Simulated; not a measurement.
# B4Ag4Na4, a composed functional: a self-consistent calculation at fixed positions

Program: an electronic-structure code (development build), plane waves with its own PAW datasets. The cell is a known structure type with other elements put in, at an estimated volume. It was generated, and needn't be a real material.

## Input

Lengths are in Å, energies in eV and positions fractional. Keys for the starting density, mixing and convergence are left out.

```yaml
crystal:
  lattice:
    - [0.0, 0.0, 4.870457]
    - [4.424117, -4.424117, 2.435228]
    - [4.424117, 4.424117, -2.435228]
  atoms:
    - { symbol: B, position: [0.2469, 0.2065, 0.2065] }
    - { symbol: B, position: [0.5466, 0.2065, 0.7935] }
    - { symbol: B, position: [0.2469, 0.7935, 0.7935] }
    - { symbol: B, position: [0.9596, 0.7935, 0.2065] }
    - { symbol: Ag, position: [0.398, 0.204, 0.5] }
    - { symbol: Ag, position: [0.398, 0.5, 0.796] }
    - { symbol: Ag, position: [0.102, 0.796, 0.5] }
    - { symbol: Ag, position: [0.102, 0.5, 0.204] }
    - { symbol: Na, position: [0.7413, 0.1771, 0.1771] }
    - { symbol: Na, position: [0.0816, 0.1771, 0.8229] }
    - { symbol: Na, position: [0.7413, 0.8229, 0.8229] }
    - { symbol: Na, position: [0.4358, 0.8229, 0.1771] }
kpoints:
  mp_grid: { grid: [4, 3, 3], shift: [0.5, 0.5, 0.5] }
magnetization:
  spin_polarized: false
scf:
  occupations: { method: fermi_dirac, width: 0.0357 }
  lower_state_search: "off"
hamiltonian:
  pseudopotentials: { kind: paw }
  xc: { exchange: r2scan, correlation: pbesol }
basis:
  ecutwfc: 500
```

## Result

- Free energy: -37021.5606 eV per cell, -3085.1301 eV per atom (its zero depends on the PAW datasets)
- Energy extrapolated to zero smearing: -37021.5508 eV per cell
- Valence electrons: 124
- k-points at the start of the run: 12
- Spin: not polarised

Electrons near each atom are the smooth valence density's integral over a sphere (radii in Å: B 1.15, Ag 1.40, Na 1.40). The spheres may overlap, only waves up to 11 Å⁻¹ are summed, and the values aren't ionic charges.

| Atom | Electrons |
|---|---|
| B 1 | 3.36 |
| B 2 | 3.36 |
| B 3 | 3.36 |
| B 4 | 3.36 |
| Ag 5 | 18.80 |
| Ag 6 | 18.80 |
| Ag 7 | 18.80 |
| Ag 8 | 18.80 |
| Na 9 | 8.58 |
| Na 10 | 8.58 |
| Na 11 | 8.58 |
| Na 12 | 8.58 |

Long-wave Fourier components of the smooth valence density, as its integral over the cell times exp(-iG·r), in electrons:

| h k l | d, Å | Re | Im |
|---|---|---|---|
| 0 1 0 | 6.257 | -7.10 | 0.00 |
| 0 0 1 | 6.257 | -7.10 | 0.00 |
| 0 1 1 | 4.424 | -11.1 | 0.00 |
| 0 1 -1 | 4.424 | -11.1 | 0.00 |
| 1 1 0 | 4.267 | -1.09 | 31.2 |
| 1 1 -1 | 4.267 | -1.09 | -31.2 |
| 1 0 0 | 4.267 | -1.09 | -31.2 |
| 1 0 -1 | 4.267 | -1.09 | 31.2 |
| 0 2 0 | 3.128 | -17.1 | 0.00 |
| 0 0 2 | 3.128 | -17.1 | 0.00 |
| 1 1 1 | 3.071 | 0.09 | -2.18 |
| 1 2 0 | 3.071 | 0.09 | -2.18 |
| 1 2 -1 | 3.071 | 0.09 | 2.18 |
| 1 -1 -1 | 3.071 | 0.09 | -2.18 |

This state isn't known to be the ground state.
